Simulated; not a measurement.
# S8Sc4Os2, r2SCAN: a self-consistent calculation at fixed positions

Program: an electronic-structure code (development build), plane waves with its own PAW datasets. The cell is a known structure type with other elements put in, at an estimated volume. It was generated, and needn't be a real material.

## Input

Lengths are in Å, energies in eV and positions fractional. Keys for the starting density, mixing and convergence are left out.

```yaml
crystal:
  lattice:
    - [0.0, 5.292576, 5.292576]
    - [5.292576, 0.0, 5.292576]
    - [5.292576, 5.292576, 0.0]
  atoms:
    - { symbol: S, position: [0.25737, 0.25737, 0.25737] }
    - { symbol: S, position: [0.27211, 0.74263, 0.74263] }
    - { symbol: S, position: [0.25737, 0.25737, 0.72789] }
    - { symbol: S, position: [0.74263, 0.27211, 0.74263] }
    - { symbol: S, position: [0.72789, 0.25737, 0.25737] }
    - { symbol: S, position: [0.74263, 0.74263, 0.74263] }
    - { symbol: S, position: [0.25737, 0.72789, 0.25737] }
    - { symbol: S, position: [0.74263, 0.74263, 0.27211] }
    - { symbol: Sc, position: [0.5, 0.5, 0.5] }
    - { symbol: Sc, position: [0.0, 0.5, 0.5] }
    - { symbol: Sc, position: [0.5, 0.5, 0.0] }
    - { symbol: Sc, position: [0.5, 0.0, 0.5] }
    - { symbol: Os, position: [0.125, 0.125, 0.125] }
    - { symbol: Os, position: [0.875, 0.875, 0.875] }
kpoints:
  mp_grid: { grid: [3, 3, 3], shift: [0.0, 0.0, 0.0] }
magnetization:
  spin_polarized: false
scf:
  occupations: { method: fermi_dirac }
  lower_state_search: "off"
hamiltonian:
  pseudopotentials: { kind: paw }
  xc: r2scan
basis:
  ecutwfc: 500
```

## Result

- Free energy: -38620.3920 eV per cell, -2758.5994 eV per atom (its zero depends on the PAW datasets)
- Energy extrapolated to zero smearing: -38620.2410 eV per cell
- Valence electrons: 124
- k-points at the start of the run: 4
- Spin: not polarised

Electrons near each atom are the smooth valence density's integral over a sphere (radii in Å: S 1.32, Sc 1.40, Os 1.40). The spheres may overlap, only waves up to 11 Å⁻¹ are summed, and the values aren't ionic charges.

| Atom | Electrons |
|---|---|
| S 1 | 5.47 |
| S 2 | 5.47 |
| S 3 | 5.47 |
| S 4 | 5.47 |
| S 5 | 5.47 |
| S 6 | 5.47 |
| S 7 | 5.47 |
| S 8 | 5.47 |
| Sc 9 | 9.59 |
| Sc 10 | 9.59 |
| Sc 11 | 9.59 |
| Sc 12 | 9.59 |
| Os 13 | 14.61 |
| Os 14 | 14.61 |

Long-wave Fourier components of the smooth valence density, as its integral over the cell times exp(-iG·r), in electrons:

| h k l | d, Å | Re | Im |
|---|---|---|---|
| 0 0 1 | 6.111 | -1.84 | 0.00 |
| 0 1 0 | 6.111 | -1.84 | 0.00 |
| 1 0 0 | 6.111 | -1.84 | 0.00 |
| 1 1 1 | 6.111 | 1.84 | 0.00 |
| 0 1 -1 | 3.742 | 21.9 | 0.00 |
| 1 0 -1 | 3.742 | 21.9 | 0.00 |
| 1 1 2 | 3.742 | -21.9 | 0.00 |
| 1 -1 0 | 3.742 | 21.9 | 0.00 |
| 1 2 1 | 3.742 | -21.9 | 0.00 |
| 2 1 1 | 3.742 | -21.9 | 0.00 |
| 1 1 -1 | 3.192 | 26.2 | 0.00 |
| 1 2 0 | 3.192 | -26.2 | 0.00 |
| 2 1 0 | 3.192 | -26.2 | 0.00 |
| 2 2 1 | 3.192 | -26.2 | 0.00 |

This state isn't known to be the ground state.
